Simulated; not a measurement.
# Br2Ti, PBE: a self-consistent calculation at fixed positions

Program: an electronic-structure code (development build), plane waves with its own PAW datasets. The cell is strained, with displaced atoms. It was generated, and needn't be a real material.

## Input

Lengths are in Å, energies in eV and positions fractional. Keys for the starting density, mixing and convergence are left out.

```yaml
crystal:
  lattice:
    - [3.492392, 0.030087, 0.006227]
    - [-1.72014, 2.996061, -0.014286]
    - [0.011139, -0.023079, 6.279496]
  atoms:
    - { symbol: Br, position: [0.316851, 0.676283, 0.299522] }
    - { symbol: Br, position: [0.655034, 0.351773, 0.737901] }
    - { symbol: Ti, position: [0.037101, 0.025467, 0.014447] }
kpoints:
  mp_grid: { grid: [6, 6, 3], shift: [0.0, 0.5, 0.5] }
magnetization:
  spin_polarized: false
scf:
  occupations: { method: fermi_dirac }
  lower_state_search: "off"
hamiltonian:
  pseudopotentials: { kind: paw }
  xc: pbe
basis:
  ecutwfc: 420
```

## Result

- Free energy: -8068.8808 eV per cell, -2689.6269 eV per atom (its zero depends on the PAW datasets)
- Energy extrapolated to zero smearing: -8068.8377 eV per cell
- Valence electrons: 26
- k-points at the start of the run: 54
- Spin: not polarised

Electrons near each atom are the smooth valence density's integral over a sphere (radii in Å: Br 1.40, Ti 1.40). The spheres may overlap, only waves up to 11 Å⁻¹ are summed, and the values aren't ionic charges.

| Atom | Electrons |
|---|---|
| Br 1 | 6.15 |
| Br 2 | 6.16 |
| Ti 3 | 10.78 |

Long-wave Fourier components of the smooth valence density, as its integral over the cell times exp(-iG·r), in electrons:

| h k l | d, Å | Re | Im |
|---|---|---|---|
| 0 0 1 | 6.279 | 8.20 | -0.69 |
| 0 0 2 | 3.140 | 1.79 | 0.00 |
| 1 0 0 | 3.044 | 4.34 | -1.97 |
| 0 1 0 | 3.011 | 4.23 | -0.90 |
| 1 -1 0 | 2.998 | 4.53 | -1.03 |
| 1 0 -1 | 2.740 | 11.1 | -0.07 |
| 1 0 1 | 2.738 | 2.78 | -2.08 |
| 0 1 -1 | 2.723 | 3.27 | -0.58 |
| 1 -1 1 | 2.713 | 11.0 | -0.84 |
| 0 1 1 | 2.707 | 10.7 | -2.53 |
| 1 -1 -1 | 2.699 | 3.33 | -0.93 |
| 1 0 -2 | 2.186 | 5.68 | -0.17 |
| 1 0 2 | 2.185 | 6.74 | -2.45 |
| 0 1 -2 | 2.181 | 7.24 | 0.39 |

This state isn't known to be the ground state.
